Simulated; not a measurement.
# N4S4Sr2C4O, r2SCAN: a self-consistent calculation at fixed positions

Program: an electronic-structure code (development build), plane waves with its own PAW datasets. The cell is a crystal's, with a point defect. It was generated, and needn't be a real material.

## Input

Lengths are in Å, energies in eV and positions fractional. Keys for the starting density, mixing and convergence are left out.

```yaml
crystal:
  lattice:
    - [5.09714, 3.397162, -0.077352]
    - [5.075072, -3.364355, -0.001427]
    - [0.25596, 0.094463, -8.263967]
  atoms:
    - { symbol: "N", position: [0.716678, 0.165132, 0.448257] }
    - { symbol: "N", position: [0.84021, 0.280202, 0.049484] }
    - { symbol: "N", position: [0.276243, 0.8358, 0.554248] }
    - { symbol: "N", position: [0.161037, 0.725268, 0.942957] }
    - { symbol: S, position: [0.240412, 0.349668, 0.325796] }
    - { symbol: S, position: [0.651094, 0.759439, 0.175513] }
    - { symbol: S, position: [0.758271, 0.649317, 0.670622] }
    - { symbol: S, position: [0.356544, 0.234393, 0.825298] }
    - { symbol: Sr, position: [0.098477, 0.902733, 0.250301] }
    - { symbol: Sr, position: [0.901763, 0.096805, 0.748094] }
    - { symbol: C, position: [0.518013, 0.240732, 0.395014] }
    - { symbol: C, position: [0.751438, 0.487533, 0.100318] }
    - { symbol: C, position: [0.480332, 0.759882, 0.605109] }
    - { symbol: C, position: [0.247081, 0.517068, 0.894927] }
    - { symbol: O, position: [0.538876, 0.203703, 0.120643] }
kpoints:
  mp_grid: { grid: [3, 3, 2], shift: [0.0, 0.0, 0.5] }
magnetization:
  spin_polarized: false
scf:
  occupations: { method: methfessel_paxton, width: 0.0394 }
  lower_state_search: "off"
hamiltonian:
  pseudopotentials: { kind: paw }
  xc: r2scan
basis:
  ecutwfc: 500
```

## Result

- Free energy: -13848.5625 eV per cell, -923.2375 eV per atom (its zero depends on the PAW datasets)
- Energy extrapolated to zero smearing: -13848.5625 eV per cell
- Valence electrons: 86
- k-points at the start of the run: 9
- Spin: not polarised

Electrons near each atom are the smooth valence density's integral over a sphere (radii in Å: N 1.02, S 1.32, Sr 1.40, C 1.06, O 0.95). The spheres may overlap, only waves up to 11 Å⁻¹ are summed, and the values aren't ionic charges.

| Atom | Electrons |
|---|---|
| N 1 | 5.22 |
| N 2 | 5.17 |
| N 3 | 5.18 |
| N 4 | 5.20 |
| S 5 | 5.49 |
| S 6 | 5.60 |
| S 7 | 5.56 |
| S 8 | 5.56 |
| Sr 9 | 7.92 |
| Sr 10 | 7.94 |
| C 11 | 4.55 |
| C 12 | 4.55 |
| C 13 | 4.49 |
| C 14 | 4.51 |
| O 15 | 5.32 |

Long-wave Fourier components of the smooth valence density, as its integral over the cell times exp(-iG·r), in electrons:

| h k l | d, Å | Re | Im |
|---|---|---|---|
| 0 0 1 | 8.260 | 4.05 | -3.59 |
| 1 0 0 | 5.644 | -1.71 | 1.43 |
| 0 1 0 | 5.614 | 5.97 | -5.16 |
| 1 1 0 | 5.082 | 12.9 | 5.40 |
| 1 0 1 | 4.750 | 5.20 | 4.48 |
| 0 1 1 | 4.649 | -10.4 | -4.57 |
| 0 1 -1 | 4.638 | -3.47 | -2.77 |
| 1 0 -1 | 4.575 | 3.20 | -2.67 |
| 1 1 1 | 4.405 | 3.27 | 4.09 |
| 1 1 -1 | 4.256 | -3.66 | 3.05 |
| 0 0 2 | 4.130 | -4.87 | -5.12 |
| 1 0 2 | 3.399 | 7.96 | 4.88 |
| 1 -1 0 | 3.380 | -4.42 | -4.61 |
| 0 1 2 | 3.331 | 2.20 | -1.68 |

This state isn't known to be the ground state.
